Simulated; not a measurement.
# F6CrHg, PBE +U: a self-consistent calculation at fixed positions

Program: an electronic-structure code (development build), plane waves with its own PAW datasets. The cell is a slab in vacuum. It was generated, and needn't be a real material.

## Input

Lengths are in Å, energies in eV and positions fractional. Keys for the starting density, mixing and convergence are left out.

```yaml
crystal:
  lattice:
    - [5.136847, 0.0, 0.0]
    - [-0.163665, -5.547829, 0.0]
    - [0.0, 0.0, 19.83272469]
  atoms:
    - { symbol: F, position: [0.001884, 0.580886, 0.50512609] }
    - { symbol: F, position: [0.530407, 0.447583, 0.57072201] }
    - { symbol: F, position: [0.490558, 0.65736, 0.45181726] }
    - { symbol: F, position: [0.361406, 0.880678, 0.57141542] }
    - { symbol: F, position: [0.829595, 0.010134, 0.50941555] }
    - { symbol: F, position: [0.336249, 0.154752, 0.42858458] }
    - { symbol: Cr, position: [0.704764, 0.72994, 0.53649999] }
    - { symbol: Hg, position: [0.141248, 0.217659, 0.53080143] }
kpoints:
  mp_grid: { grid: [4, 3, 1], shift: [0.5, 0.5, 0.0] }
magnetization:
  spin_polarized: true
scf:
  occupations: { method: fermi_dirac }
hamiltonian:
  pseudopotentials: { kind: paw }
  xc: pbe
  hubbard:
    projectors: atomic
    sites: [{ species: Cr, l: d, u: 2.94, j: 0.75 }]
efield:
  axis: 3
  dipole_correction: true
  amplitude: -0.287
basis:
  ecutwfc: 420
```

## Result

- Free energy: -22034.9508 eV per cell, -2754.3689 eV per atom (its zero depends on the PAW datasets)
- Energy extrapolated to zero smearing: -22034.8734 eV per cell
- Valence electrons: 76
- k-points at the start of the run: 6
- Spin: collinear
- Total spin moment of the cell: about 2.0 μB

Electrons near each atom are the smooth valence density's integral over a sphere (radii in Å: F 0.96, Cr 1.40, Hg 1.40). The spheres may overlap, only waves up to 11 Å⁻¹ are summed, and the values aren't ionic charges. The spin moments are the program's own, from other spheres that don't overlap.

| Atom | Electrons | Spin moment, μB |
|---|---|---|
| F 1 | 6.68 | -0.01 |
| F 2 | 6.67 | -0.01 |
| F 3 | 6.50 | -0.25 |
| F 4 | 6.64 | -0.01 |
| F 5 | 6.80 | 0.01 |
| F 6 | 6.43 | -0.47 |
| Cr 7 | 14.01 | 2.08 |
| Hg 8 | 18.44 | -0.01 |

Eigenvalues of the Hubbard occupation matrices (spin up; spin down):

- Cr 7 3d: 0.41 0.45 0.86 0.94 0.97; 0.14 0.17 0.21 0.29 0.40

Long-wave Fourier components of the smooth valence density, as its integral over the cell times exp(-iG·r), in electrons:

| h k l | d, Å | Re | Im |
|---|---|---|---|
| 0 0 1 | 19.833 | -72.2 | 8.38 |
| 0 0 2 | 9.916 | 61.5 | -15.6 |
| 0 0 3 | 6.611 | -46.2 | 20.6 |
| 0 1 0 | 5.548 | 1.36 | 0.37 |
| 0 1 1 | 5.343 | -2.52 | -1.06 |
| 0 1 -1 | 5.343 | 0.03 | 0.15 |
| 1 0 0 | 5.135 | -3.85 | -5.90 |
| 1 0 1 | 4.971 | 1.10 | 5.29 |
| 1 0 -1 | 4.971 | 3.47 | 4.59 |
| 0 0 4 | 4.958 | 29.3 | -23.3 |
| 0 1 2 | 4.842 | 2.93 | 1.57 |
| 0 1 -2 | 4.842 | -1.09 | -0.19 |
| 1 0 2 | 4.560 | 4.18 | -3.41 |
| 1 0 -2 | 4.560 | -0.18 | -1.22 |

This state isn't known to be the ground state.
